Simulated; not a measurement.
# Tl4Se4, r2SCAN: a self-consistent calculation at fixed positions

Program: an electronic-structure code (development build), plane waves with its own PAW datasets. The cell is a slab in vacuum. It was generated, and needn't be a real material.

## Input

Lengths are in Å, energies in eV and positions fractional. Keys for the starting density, mixing and convergence are left out.

```yaml
crystal:
  lattice:
    - [6.788406, 0.0, 0.0]
    - [-1.919081, 6.535687, 0.0]
    - [0.0, 0.0, 16.343564]
  atoms:
    - { symbol: Tl, position: [0.697307, 0.328649, 0.255357] }
    - { symbol: Tl, position: [0.92165, 0.101956, 0.076515] }
    - { symbol: Tl, position: [0.170085, 0.852231, 0.249397] }
    - { symbol: Tl, position: [0.383465, 0.624, 0.079073] }
    - { symbol: Se, position: [0.549164, 0.780024, 0.227058] }
    - { symbol: Se, position: [0.139866, 0.217169, 0.262687] }
    - { symbol: Se, position: [0.013325, 0.634271, 0.099204] }
    - { symbol: Se, position: [0.449127, 0.254086, 0.071952] }
kpoints:
  mp_grid: { grid: [3, 3, 1], shift: [0.5, 0.0, 0.0] }
magnetization:
  spin_polarized: false
scf:
  occupations: { method: fermi_dirac }
  lower_state_search: "off"
hamiltonian:
  pseudopotentials: { kind: paw }
  xc: r2scan
basis:
  ecutwfc: 500
```

## Result

- Free energy: -67746.8237 eV per cell, -8468.3530 eV per atom (its zero depends on the PAW datasets)
- Energy extrapolated to zero smearing: -67746.7731 eV per cell
- Valence electrons: 116
- k-points at the start of the run: 5
- Spin: not polarised

Electrons near each atom are the smooth valence density's integral over a sphere (radii in Å: Tl 1.40, Se 1.40). The spheres may overlap, only waves up to 11 Å⁻¹ are summed, and the values aren't ionic charges.

| Atom | Electrons |
|---|---|
| Tl 1 | 11.11 |
| Tl 2 | 11.11 |
| Tl 3 | 11.20 |
| Tl 4 | 11.26 |
| Se 5 | 14.86 |
| Se 6 | 14.85 |
| Se 7 | 14.90 |
| Se 8 | 14.81 |

Long-wave Fourier components of the smooth valence density, as its integral over the cell times exp(-iG·r), in electrons:

| h k l | d, Å | Re | Im |
|---|---|---|---|
| 0 0 1 | 16.344 | 50.0 | -84.6 |
| 0 0 2 | 8.172 | -25.5 | -46.8 |
| 0 1 0 | 6.536 | -1.97 | -3.65 |
| 1 0 0 | 6.513 | -0.73 | -14.1 |
| 0 1 1 | 6.069 | -7.30 | -1.44 |
| 0 1 -1 | 6.069 | -6.47 | 1.73 |
| 1 0 1 | 6.051 | -11.7 | -5.95 |
| 1 0 -1 | 6.051 | 7.90 | -5.51 |
| 0 0 3 | 5.448 | -0.65 | -0.68 |
| 1 -1 0 | 5.444 | 2.59 | 0.22 |
| 1 -1 1 | 5.165 | 1.17 | -2.51 |
| 1 -1 -1 | 5.165 | -1.53 | 0.35 |
| 0 1 2 | 5.104 | -2.38 | 3.99 |
| 0 1 -2 | 5.104 | -15.7 | -11.5 |

This state isn't known to be the ground state.
